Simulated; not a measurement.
# Cu2Sb2, PBEsol: a self-consistent calculation at fixed positions

Program: an electronic-structure code (development build), plane waves with its own PAW datasets. The cell is a known structure type with other elements put in, at an estimated volume. It was generated, and needn't be a real material.

## Input

Lengths are in Å, energies in eV and positions fractional. Keys for the starting density, mixing and convergence are left out.

```yaml
crystal:
  lattice:
    - [2.76168123, 2.76168123, 0.0]
    - [-2.76168123, 2.76168123, 0.0]
    - [0.0, 0.0, 5.52336246]
  atoms:
    - { symbol: Cu, position: [0.0, 0.0, 0.0], spin: 2.0 }
    - { symbol: Cu, position: [0.5, 0.5, 0.5], spin: 2.0 }
    - { symbol: Sb, position: [0.0, 0.0, 0.5] }
    - { symbol: Sb, position: [0.5, 0.5, 0.0] }
kpoints:
  mp_grid: { grid: [5, 5, 3], shift: [0.0, 0.0, 0.5] }
magnetization:
  spin_polarized: true
scf:
  occupations: { method: fermi_dirac, width: 0.0144 }
hamiltonian:
  pseudopotentials: { kind: paw }
  xc: pbesol
basis:
  ecutwfc: 420
```

## Result

- Free energy: -25992.9706 eV per cell, -6498.2426 eV per atom (its zero depends on the PAW datasets)
- Energy extrapolated to zero smearing: -25992.9697 eV per cell
- Valence electrons: 68
- k-points at the start of the run: 12
- Spin: collinear, with every site's spin moment under 0.01 μB

Electrons near each atom are the smooth valence density's integral over a sphere (radii in Å: Cu 1.40, Sb 1.40). The spheres may overlap, only waves up to 11 Å⁻¹ are summed, and the values aren't ionic charges.

| Atom | Electrons |
|---|---|
| Cu 1 | 18.44 |
| Cu 2 | 18.44 |
| Sb 3 | 12.99 |
| Sb 4 | 12.99 |

Long-wave Fourier components of the smooth valence density, as its integral over the cell times exp(-iG·r), in electrons:

| h k l | d, Å | Re | Im |
|---|---|---|---|
| 0 1 1 | 3.189 | 11.3 | 0.00 |
| 0 1 -1 | 3.189 | 11.3 | 0.00 |
| 1 0 1 | 3.189 | 11.3 | 0.00 |
| 1 0 -1 | 3.189 | 11.3 | 0.00 |
| 1 -1 0 | 2.762 | 44.3 | 0.00 |
| 0 0 2 | 2.762 | 44.3 | 0.00 |
| 1 1 0 | 2.762 | 44.3 | 0.00 |
| 1 -1 2 | 1.953 | 33.6 | 0.00 |
| 1 -1 -2 | 1.953 | 33.6 | 0.00 |
| 2 0 0 | 1.953 | 33.6 | 0.00 |
| 0 2 0 | 1.953 | 33.6 | 0.00 |
| 1 1 2 | 1.953 | 33.6 | 0.00 |
| 1 1 -2 | 1.953 | 33.6 | 0.00 |
| 1 -2 1 | 1.665 | 10.1 | 0.00 |

This state isn't known to be the ground state.
